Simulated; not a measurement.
# PtMo, a composed functional: a self-consistent calculation at fixed positions

Program: an electronic-structure code (development build), plane waves with its own PAW datasets. The cell is a crystal's, with a point defect. It was generated, and needn't be a real material.

## Input

Lengths are in Å, energies in eV and positions fractional. Keys for the starting density, mixing and convergence are left out.

```yaml
crystal:
  lattice:
    - [0.059922, 0.076147, 3.95231]
    - [2.781163, -0.025068, 0.042073]
    - [1.323014, 4.121508, -1.874911]
  atoms:
    - { symbol: Pt, position: [0.604024, 0.328242, 0.271696] }
    - { symbol: Mo, position: [0.00935, 0.887316, 0.032717] }
kpoints:
  mp_grid: { grid: [5, 7, 4], shift: [0.5, 0.5, 0.0] }
magnetization:
  spin_polarized: false
scf:
  occupations: { method: cold, width: 0.2399 }
  lower_state_search: "off"
hamiltonian:
  pseudopotentials: { kind: paw }
  xc: { exchange: slater, correlation: lyp }
basis:
  ecutwfc: 420
```

## Result

- Free energy: -16931.2697 eV per cell, -8465.6348 eV per atom (its zero depends on the PAW datasets)
- Energy extrapolated to zero smearing: -16931.2707 eV per cell
- Valence electrons: 32
- k-points at the start of the run: 71
- Spin: not polarised

Electrons near each atom are the smooth valence density's integral over a sphere (radii in Å: Pt 1.40, Mo 1.40). The spheres may overlap, only waves up to 11 Å⁻¹ are summed, and the values aren't ionic charges.

| Atom | Electrons |
|---|---|
| Pt 1 | 17.05 |
| Mo 2 | 12.57 |

Long-wave Fourier components of the smooth valence density, as its integral over the cell times exp(-iG·r), in electrons:

| h k l | d, Å | Re | Im |
|---|---|---|---|
| 0 0 1 | 4.169 | 7.91 | -15.6 |
| 1 0 0 | 3.624 | -0.95 | 7.01 |
| 1 0 -1 | 3.516 | 2.64 | -9.31 |
| 0 1 0 | 2.652 | 0.40 | -4.05 |
| 0 1 1 | 2.622 | -1.91 | 8.54 |
| 1 0 1 | 2.316 | 11.0 | 4.14 |
| 1 1 0 | 2.307 | 11.5 | 6.54 |
| 1 -1 -1 | 2.241 | 12.0 | -2.94 |
| 1 0 -2 | 2.232 | 12.0 | -0.99 |
| 0 0 2 | 2.085 | -2.18 | -0.38 |
| 1 1 1 | 2.025 | 5.84 | -4.26 |
| 1 1 -1 | 2.012 | -0.50 | 8.69 |
| 1 -1 0 | 2.005 | 2.11 | -9.23 |
| 0 1 -1 | 1.984 | 8.41 | 1.19 |

This state isn't known to be the ground state.
